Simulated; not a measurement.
# SnZrPt, a composed functional: a self-consistent calculation at fixed positions

Program: an electronic-structure code (development build), plane waves with its own PAW datasets. The cell is a known structure type with other elements put in, then strained and with its atoms displaced. It was generated, and needn't be a real material.

## Input

Lengths are in Å, energies in eV and positions fractional. Keys for the starting density, mixing and convergence are left out.

```yaml
crystal:
  lattice:
    - [-0.052053, 3.290502, 3.206785]
    - [3.136037, -0.01312, 3.167853]
    - [3.146306, 3.261839, -0.02339]
  atoms:
    - { symbol: Sn, position: [0.538074, 0.483215, 0.480974] }
    - { symbol: Zr, position: [0.962048, 0.00847, 0.0489] }
    - { symbol: Pt, position: [0.220014, 0.281627, 0.277535] }
kpoints:
  mp_grid: { grid: [5, 5, 5], shift: [0.0, 0.0, 0.0] }
magnetization:
  spin_polarized: false
scf:
  occupations: { method: fermi_dirac, width: 0.0344 }
  lower_state_search: "off"
hamiltonian:
  pseudopotentials: { kind: paw }
  xc: { exchange: rpbe, correlation: lyp }
basis:
  ecutwfc: 420
```

## Result

- Free energy: -22743.0592 eV per cell, -7581.0197 eV per atom (its zero depends on the PAW datasets)
- Energy extrapolated to zero smearing: -22743.0592 eV per cell
- Valence electrons: 44
- k-points at the start of the run: 63
- Spin: not polarised

Electrons near each atom are the smooth valence density's integral over a sphere (radii in Å: Sn 1.40, Zr 1.40, Pt 1.40). The spheres may overlap, only waves up to 11 Å⁻¹ are summed, and the values aren't ionic charges.

| Atom | Electrons |
|---|---|
| Sn 1 | 12.48 |
| Zr 2 | 10.05 |
| Pt 3 | 17.24 |

Long-wave Fourier components of the smooth valence density, as the integral over the cell of the density times exp(-iG·r), in electrons:

| h k l | d, Å | Re | Im |
|---|---|---|---|
| 1 0 0 | 3.759 | 0.20 | -8.71 |
| 0 0 1 | 3.715 | -4.79 | -16.1 |
| 0 1 0 | 3.698 | -4.81 | -14.0 |
| 1 1 1 | 3.678 | -0.01 | 11.9 |
| 1 0 1 | 3.283 | 3.48 | -1.69 |
| 1 1 0 | 3.199 | 3.25 | 0.15 |
| 0 1 1 | 3.167 | 3.55 | 3.82 |
| 2 1 1 | 2.296 | 17.9 | -1.02 |
| 1 -1 0 | 2.294 | 17.0 | 2.07 |
| 0 1 -1 | 2.286 | 17.9 | 0.72 |
| 1 0 -1 | 2.273 | 16.4 | 2.68 |
| 1 1 2 | 2.264 | 16.9 | -3.71 |
| 1 2 1 | 2.229 | 16.7 | -2.94 |
| 2 0 1 | 1.981 | -3.00 | 8.35 |

This state isn't known to be the ground state.
